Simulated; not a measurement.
# In4Ga10, a composed functional: a self-consistent calculation at fixed positions

Program: an electronic-structure code (development build), plane waves with its own PAW datasets. The cell is a known structure type with other elements put in, at an estimated volume. It was generated, and needn't be a real material.

## Input

Lengths are in Å, energies in eV and positions fractional. Keys for the starting density, mixing and convergence are left out.

```yaml
crystal:
  lattice:
    - [9.522016, 0.0, 0.0]
    - [0.0, 9.522016, 0.0]
    - [0.0, 0.0, 2.859365]
  atoms:
    - { symbol: In, position: [0.3197, 0.8197, 0.5] }
    - { symbol: In, position: [0.1803, 0.3197, 0.5] }
    - { symbol: In, position: [0.6803, 0.1803, 0.5] }
    - { symbol: In, position: [0.8197, 0.6803, 0.5] }
    - { symbol: Ga, position: [0.29368, 0.5603, 0.0] }
    - { symbol: Ga, position: [0.4397, 0.29368, 0.0] }
    - { symbol: Ga, position: [0.70632, 0.4397, 0.0] }
    - { symbol: Ga, position: [0.5603, 0.70632, 0.0] }
    - { symbol: Ga, position: [0.79368, 0.9397, 0.0] }
    - { symbol: Ga, position: [0.9397, 0.20632, 0.0] }
    - { symbol: Ga, position: [0.20632, 0.0603, 0.0] }
    - { symbol: Ga, position: [0.0603, 0.79368, 0.0] }
    - { symbol: Ga, position: [0.5, 0.0, 0.0] }
    - { symbol: Ga, position: [0.0, 0.5, 0.0] }
kpoints:
  mp_grid: { grid: [2, 2, 6], shift: [0.5, 0.5, 0.5] }
magnetization:
  spin_polarized: false
scf:
  occupations: { method: cold, width: 0.2142 }
  lower_state_search: "off"
hamiltonian:
  pseudopotentials: { kind: paw }
  xc: { exchange: r2scan, correlation: pbesol }
basis:
  ecutwfc: 500
```

## Result

- Free energy: -60432.1825 eV per cell, -4316.5845 eV per atom (its zero depends on the PAW datasets)
- Energy extrapolated to zero smearing: -60432.1824 eV per cell
- Valence electrons: 182
- k-points at the start of the run: 3
- Spin: not polarised

Electrons near each atom are the smooth valence density's integral over a sphere (radii in Å: In 1.40, Ga 1.40). The spheres may overlap, only waves up to 11 Å⁻¹ are summed, and the values aren't ionic charges.

| Atom | Electrons |
|---|---|
| In 1 | 11.63 |
| In 2 | 11.63 |
| In 3 | 11.63 |
| In 4 | 11.63 |
| Ga 5 | 11.95 |
| Ga 6 | 11.95 |
| Ga 7 | 11.95 |
| Ga 8 | 11.95 |
| Ga 9 | 11.95 |
| Ga 10 | 11.95 |
| Ga 11 | 11.95 |
| Ga 12 | 11.95 |
| Ga 13 | 11.99 |
| Ga 14 | 11.99 |

Long-wave Fourier components of the smooth valence density, as its integral over the cell times exp(-iG·r), in electrons:

| h k l | d, Å | Re | Im |
|---|---|---|---|
| 1 1 0 | 6.733 | -8.00 | 0.00 |
| 1 -1 0 | 6.733 | -8.00 | 0.00 |
| 0 2 0 | 4.761 | -9.50 | 0.00 |
| 2 0 0 | 4.761 | -9.50 | 0.00 |
| 1 2 0 | 4.258 | 6.82 | 0.00 |
| 1 -2 0 | 4.258 | -6.82 | 0.00 |
| 2 1 0 | 4.258 | -6.82 | 0.00 |
| 2 -1 0 | 4.258 | 6.82 | 0.00 |
| 2 2 0 | 3.366 | -14.8 | 0.00 |
| 2 -2 0 | 3.366 | -14.8 | 0.00 |
| 1 3 0 | 3.011 | -26.4 | 0.00 |
| 1 -3 0 | 3.011 | -26.4 | 0.00 |
| 3 1 0 | 3.011 | -26.4 | 0.00 |
| 3 -1 0 | 3.011 | -26.4 | 0.00 |

This state isn't known to be the ground state.
